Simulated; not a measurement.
# Rb2Li2Cr2O8, a composed functional +U: a self-consistent calculation at fixed positions

Program: an electronic-structure code (development build), plane waves with its own PAW datasets. The cell is a slab in vacuum. It was generated, and needn't be a real material.

## Input

Lengths are in Å, energies in eV and positions fractional. Keys for the starting density, mixing and convergence are left out.

```yaml
crystal:
  lattice:
    - [9.428529, 0.0, 0.0]
    - [-0.007426, 5.578229, 0.0]
    - [0.0, 0.0, 14.649149]
  atoms:
    - { symbol: Rb, position: [0.999815, 0.914764, 0.060423] }
    - { symbol: Rb, position: [0.504424, 0.91546, 0.062162] }
    - { symbol: Li, position: [0.188318, 0.911717, 0.276525] }
    - { symbol: Li, position: [0.689489, 0.407998, 0.167924] }
    - { symbol: Cr, position: [0.795906, 0.913565, 0.281567], spin: 0.07 }
    - { symbol: Cr, position: [0.293879, 0.408865, 0.169644], spin: -0.07 }
    - { symbol: O, position: [0.972589, 0.907653, 0.278338] }
    - { symbol: O, position: [0.471798, 0.416097, 0.17005] }
    - { symbol: O, position: [0.243416, 0.124789, 0.178468] }
    - { symbol: O, position: [0.239349, 0.53812, 0.073328] }
    - { symbol: O, position: [0.239388, 0.568319, 0.2592] }
    - { symbol: O, position: [0.735713, 0.072344, 0.190358] }
    - { symbol: O, position: [0.739184, 0.623218, 0.270623] }
    - { symbol: O, position: [0.743588, 0.53541, 0.048392] }
kpoints:
  mp_grid: { grid: [2, 3, 1], shift: [0.0, 0.5, 0.0] }
magnetization:
  spin_polarized: true
scf:
  occupations: { method: fermi_dirac, width: 0.0604 }
hamiltonian:
  pseudopotentials: { kind: paw }
  xc:
    exchange: { pbe: { weight: 1.0, kappa: 1.138, mu: 0.2528 } }
    correlation: { pbe: { weight: 1.0, beta: 0.0797 } }
  hubbard:
    projectors: all-electron-ortho-atomic
    sites: [{ species: Cr, l: d, u_eff: 1.6 }]
basis:
  ecutwfc: 420
```

## Result

- Free energy: -18331.2042 eV per cell, -1309.3717 eV per atom (its zero depends on the PAW datasets)
- Valence electrons: 100
- Spin: collinear
- Total spin moment of the cell: about 0.0 μB

Electrons near each atom are the smooth valence density's integral over a sphere (radii in Å: Rb 1.40, Li 1.40, Cr 1.40, O 0.95). The spheres may overlap, only waves up to 11 Å⁻¹ are summed, and the values aren't ionic charges. The spin moments are the program's own, from other spheres that don't overlap.

| Atom | Electrons | Spin moment, μB |
|---|---|---|
| Rb 1 | 7.43 | 0.00 |
| Rb 2 | 7.44 | 0.00 |
| Li 3 | 3.05 | 0.00 |
| Li 4 | 3.41 | 0.00 |
| Cr 5 | 15.19 | -0.79 |
| Cr 6 | 16.52 | 0.00 |
| O 7 | 5.64 | 0.06 |
| O 8 | 5.66 | 0.01 |
| O 9 | 5.72 | 0.00 |
| O 10 | 5.65 | 0.00 |
| O 11 | 5.67 | 0.00 |
| O 12 | 5.64 | 0.06 |
| O 13 | 5.59 | 0.09 |
| O 14 | 5.34 | 0.81 |

Long-wave Fourier components of the smooth valence density, as the integral over the cell of the density times exp(-iG·r), in electrons:

| h k l | d, Å | Re | Im |
|---|---|---|---|
| 0 0 1 | 14.649 | 37.3 | -75.6 |
| 1 0 0 | 9.428 | 0.01 | 0.17 |
| 1 0 1 | 7.928 | -6.46 | -8.62 |
| 1 0 -1 | 7.928 | -7.10 | -6.66 |
| 0 0 2 | 7.325 | -31.0 | -35.3 |
| 1 0 2 | 5.784 | -19.0 | 9.08 |
| 1 0 -2 | 5.784 | 11.7 | -14.8 |
| 0 1 0 | 5.578 | 0.09 | 9.24 |
| 0 1 1 | 5.213 | -1.59 | -2.69 |
| 0 1 -1 | 5.213 | -11.2 | -0.55 |
| 0 0 3 | 4.883 | -6.67 | 9.90 |
| 1 -1 0 | 4.804 | 28.9 | 8.96 |
| 1 1 0 | 4.798 | 2.07 | 28.7 |
| 2 0 0 | 4.714 | -32.2 | 8.36 |

This state isn't known to be the ground state.
